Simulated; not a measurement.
# N4Be4Ca2, HSE06: a self-consistent calculation at fixed positions

Program: an electronic-structure code (development build), plane waves with its own PAW datasets. The cell is strained, with displaced atoms. It was generated, and needn't be a real material.

## Input

Lengths are in Å, energies in eV and positions fractional. Keys for the starting density, mixing and convergence are left out.

```yaml
crystal:
  lattice:
    - [-2.833015, 2.816192, 3.491891]
    - [2.806925, -2.822313, 3.475748]
    - [2.850379, 2.839676, -3.496839]
  atoms:
    - { symbol: "N", position: [0.360004, 0.822815, 0.165973] }
    - { symbol: "N", position: [0.817766, 0.681846, 0.506788] }
    - { symbol: "N", position: [0.683483, 0.195108, 0.834625] }
    - { symbol: "N", position: [0.175332, 0.3357, 0.520518] }
    - { symbol: Be, position: [0.850291, 0.380583, 0.246253] }
    - { symbol: Be, position: [0.385156, 0.148913, 0.50273] }
    - { symbol: Be, position: [0.119217, 0.596437, 0.724809] }
    - { symbol: Be, position: [0.623237, 0.845683, 0.457551] }
    - { symbol: Ca, position: [0.255905, 0.250274, 0.984033] }
    - { symbol: Ca, position: [0.768544, 0.748603, 0.009552] }
kpoints:
  mp_grid: { grid: [3, 3, 3], shift: [0, 0, 0] }
magnetization:
  spin_polarized: false
scf:
  occupations: { method: gaussian, width: 0.096 }
hamiltonian:
  pseudopotentials: { kind: paw }
  xc: hse06
basis:
  ecutwfc: 420
```

## Result

The hybrid ran on the mesh above. Its free energy and density were then corrected to a 4×4×5 mesh, by adding the change that a PBE run showed between the two meshes.

- Free energy: -5551.9678 eV per cell, -555.1968 eV per atom (its zero depends on the PAW datasets)
- Valence electrons: 48
- k-points at the start of the run: 14
- Spin: not polarised

Electrons near each atom are the smooth valence density's integral over a sphere (radii in Å: N 1.02, Be 1.31, Ca 1.40). The spheres may overlap, only waves up to 11 Å⁻¹ are summed, and the values aren't ionic charges.

| Atom | Electrons |
|---|---|
| N 1 | 5.04 |
| N 2 | 5.13 |
| N 3 | 4.98 |
| N 4 | 5.11 |
| Be 5 | 3.28 |
| Be 6 | 3.53 |
| Be 7 | 3.71 |
| Be 8 | 4.41 |
| Ca 9 | 8.48 |
| Ca 10 | 8.48 |

Long-wave Fourier components of the smooth valence density, as the integral over the cell of the density times exp(-iG·r), in electrons:

| h k l | d, Å | Re | Im |
|---|---|---|---|
| 1 0 -1 | 4.408 | -0.99 | -1.16 |
| 0 1 -1 | 4.395 | -2.83 | 0.54 |
| 1 0 0 | 4.388 | -0.40 | 0.87 |
| 0 1 0 | 4.376 | -1.16 | -0.06 |
| 0 0 1 | 4.012 | 7.63 | 0.77 |
| 1 -1 0 | 3.987 | 8.78 | -0.04 |
| 1 1 -1 | 3.484 | 6.34 | -0.01 |
| 1 -1 -1 | 2.829 | 2.49 | -1.38 |
| 1 -1 1 | 2.828 | 3.70 | -0.43 |
| 1 1 -2 | 2.639 | -14.3 | -0.06 |
| 2 0 -1 | 2.629 | -12.8 | 3.83 |
| 1 1 0 | 2.622 | -13.5 | 0.21 |
| 0 2 -1 | 2.618 | -12.7 | 0.67 |
| 1 0 -2 | 2.389 | 6.81 | 0.12 |

This state isn't known to be the ground state.
